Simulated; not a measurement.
# C8Sc6Rh2, RPBE +U: a self-consistent calculation at fixed positions

Program: an electronic-structure code (development build), plane waves with its own PAW datasets. The cell is strained, with displaced atoms. It was generated, and needn't be a real material.

## Input

Lengths are in Å, energies in eV and positions fractional. Keys for the starting density, mixing and convergence are left out.

```yaml
crystal:
  lattice:
    - [5.498307, 0.021836, 0.077567]
    - [2.725261, -5.933305, 0.092133]
    - [1.448388, 0.052899, -5.482021]
  atoms:
    - { symbol: C, position: [0.302412, 0.24911, 0.926473] }
    - { symbol: C, position: [0.463942, 0.244277, 0.078838] }
    - { symbol: C, position: [0.711114, 0.738534, 0.069052] }
    - { symbol: C, position: [0.554521, 0.741573, 0.913993] }
    - { symbol: Sc, position: [0.312364, 0.364298, 0.485106] }
    - { symbol: Sc, position: [0.696431, 0.61554, 0.495035] }
    - { symbol: Sc, position: [0.750395, 0.009593, 0.750106] }
    - { symbol: Sc, position: [0.249586, 0.994708, 0.234358] }
    - { symbol: C, position: [0.057385, 0.755813, 0.427816] }
    - { symbol: C, position: [0.22246, 0.745573, 0.565604] }
    - { symbol: C, position: [0.946934, 0.265924, 0.591915] }
    - { symbol: C, position: [0.793707, 0.268375, 0.414707] }
    - { symbol: Rh, position: [0.273783, 0.996233, 0.739468] }
    - { symbol: Rh, position: [0.744038, 0.984625, 0.271887] }
    - { symbol: Sc, position: [0.198492, 0.622613, 0.002033] }
    - { symbol: Sc, position: [0.808554, 0.377527, 0.00224] }
kpoints:
  mp_grid: { grid: [4, 3, 3], shift: [0.0, 0.0, 0.0] }
magnetization:
  spin_polarized: false
scf:
  occupations: { method: fermi_dirac }
  lower_state_search: "off"
hamiltonian:
  pseudopotentials: { kind: paw }
  xc: rpbe
  hubbard:
    projectors: all-electron-ortho-atomic
    sites: [{ species: Rh, l: d, u_eff: 0.73 }]
basis:
  ecutwfc: 420
```

## Result

- Free energy: -27684.4033 eV per cell, -1730.2752 eV per atom (its zero depends on the PAW datasets)
- Energy extrapolated to zero smearing: -27684.3161 eV per cell
- Valence electrons: 132
- k-points at the start of the run: 19
- Spin: not polarised

Electrons near each atom are the smooth valence density's integral over a sphere (radii in Å: C 1.06, Sc 1.40, Rh 1.40). The spheres may overlap, only waves up to 11 Å⁻¹ are summed, and the values aren't ionic charges.

| Atom | Electrons |
|---|---|
| C 1 | 4.29 |
| C 2 | 4.31 |
| C 3 | 4.29 |
| C 4 | 4.33 |
| Sc 5 | 9.91 |
| Sc 6 | 10.02 |
| Sc 7 | 10.02 |
| Sc 8 | 10.04 |
| C 9 | 4.42 |
| C 10 | 4.38 |
| C 11 | 4.16 |
| C 12 | 4.14 |
| Rh 13 | 16.81 |
| Rh 14 | 16.78 |
| Sc 15 | 9.85 |
| Sc 16 | 9.96 |

Eigenvalues of the Hubbard occupation matrices (for one spin):

- Rh 13 4d: 0.62 0.82 0.84 0.85 0.91
- Rh 14 4d: 0.62 0.82 0.84 0.86 0.90

Long-wave Fourier components of the smooth valence density, as its integral over the cell times exp(-iG·r), in electrons:

| h k l | d, Å | Re | Im |
|---|---|---|---|
| 0 1 0 | 5.943 | 21.0 | 0.69 |
| 0 0 1 | 5.501 | -1.95 | -1.01 |
| 1 0 0 | 4.874 | -3.42 | 0.53 |
| 1 1 0 | 4.862 | -2.54 | -1.22 |
| 1 0 1 | 4.148 | 11.8 | -2.58 |
| 1 1 1 | 4.102 | 14.8 | -0.96 |
| 0 1 -1 | 4.073 | -2.96 | -0.82 |
| 0 1 1 | 4.002 | -0.67 | 0.96 |
| 1 1 -1 | 3.310 | -12.7 | -1.11 |
| 1 0 -1 | 3.294 | -12.6 | -0.01 |
| 1 -1 0 | 3.186 | -2.26 | -1.37 |
| 1 2 0 | 3.176 | -2.36 | 2.48 |
| 0 2 0 | 2.972 | 15.5 | 2.53 |
| 1 -1 1 | 2.969 | -7.06 | -3.30 |

This state isn't known to be the ground state.
